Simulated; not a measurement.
# B8Li4Ca4, PBE: a self-consistent calculation at fixed positions

Program: an electronic-structure code (development build), plane waves with its own PAW datasets. The cell is a known structure type with other elements put in, then strained and with its atoms displaced. It was generated, and needn't be a real material.

## Input

Lengths are in Å, energies in eV and positions fractional. Keys for the starting density, mixing and convergence are left out.

```yaml
crystal:
  lattice:
    - [7.088429, 0.111625, 0.259761]
    - [0.053155, 3.521744, -0.087595]
    - [0.347975, -0.246418, 9.78771]
  atoms:
    - { symbol: B, position: [0.23174, 0.241002, 0.442856] }
    - { symbol: B, position: [0.294814, 0.751799, 0.920284] }
    - { symbol: B, position: [0.720629, 0.242356, 0.079037] }
    - { symbol: B, position: [0.753302, 0.765135, 0.573538] }
    - { symbol: Li, position: [0.973605, 0.302197, 0.602181] }
    - { symbol: Li, position: [0.505817, 0.779856, 0.127915] }
    - { symbol: Li, position: [0.503812, 0.211292, 0.875803] }
    - { symbol: Li, position: [0.983576, 0.745052, 0.368371] }
    - { symbol: B, position: [0.642434, 0.272137, 0.69121] }
    - { symbol: B, position: [0.834369, 0.742953, 0.151928] }
    - { symbol: B, position: [0.156291, 0.268982, 0.838017] }
    - { symbol: B, position: [0.346206, 0.732627, 0.295752] }
    - { symbol: Ca, position: [0.097414, 0.205865, 0.142439] }
    - { symbol: Ca, position: [0.394916, 0.751735, 0.629308] }
    - { symbol: Ca, position: [0.673455, 0.275019, 0.375314] }
    - { symbol: Ca, position: [0.875604, 0.740386, 0.85766] }
kpoints:
  mp_grid: { grid: [3, 5, 2], shift: [0.0, 0.0, 0.0] }
magnetization:
  spin_polarized: false
scf:
  occupations: { method: fermi_dirac, width: 0.0142 }
  lower_state_search: "off"
hamiltonian:
  pseudopotentials: { kind: paw }
  xc: pbe
basis:
  ecutwfc: 420
```

## Result

- Free energy: -9323.6812 eV per cell, -582.7301 eV per atom (its zero depends on the PAW datasets)
- Energy extrapolated to zero smearing: -9323.6784 eV per cell
- Valence electrons: 76
- k-points at the start of the run: 16
- Spin: not polarised

Electrons near each atom are the smooth valence density's integral over a sphere (radii in Å: B 1.15, Li 1.40, Ca 1.40). The spheres may overlap, only waves up to 11 Å⁻¹ are summed, and the values aren't ionic charges.

| Atom | Electrons |
|---|---|
| B 1 | 2.25 |
| B 2 | 2.32 |
| B 3 | 2.42 |
| B 4 | 2.46 |
| Li 5 | 2.91 |
| Li 6 | 3.17 |
| Li 7 | 3.14 |
| Li 8 | 2.90 |
| B 9 | 2.46 |
| B 10 | 2.55 |
| B 11 | 2.36 |
| B 12 | 2.27 |
| Ca 13 | 8.55 |
| Ca 14 | 8.58 |
| Ca 15 | 8.52 |
| Ca 16 | 8.52 |

Long-wave Fourier components of the smooth valence density, as its integral over the cell times exp(-iG·r), in electrons:

| h k l | d, Å | Re | Im |
|---|---|---|---|
| 0 0 1 | 9.759 | -0.46 | 0.07 |
| 1 0 0 | 7.072 | 1.11 | 4.49 |
| 1 0 1 | 5.937 | 9.54 | -4.51 |
| 1 0 -1 | 5.537 | 8.05 | 1.93 |
| 0 0 2 | 4.879 | -3.12 | -0.73 |
| 1 0 2 | 4.161 | -8.69 | 2.21 |
| 1 0 -2 | 3.885 | 7.09 | -1.53 |
| 2 0 0 | 3.536 | -0.43 | 2.00 |
| 0 1 0 | 3.517 | 0.23 | 0.51 |
| 2 0 1 | 3.405 | -10.0 | 1.48 |
| 0 1 -1 | 3.365 | 12.2 | 1.89 |
| 0 1 1 | 3.255 | -7.11 | -0.69 |
| 0 0 3 | 3.253 | -4.07 | 0.63 |
| 2 0 -1 | 3.249 | 15.3 | -2.35 |

This state isn't known to be the ground state.
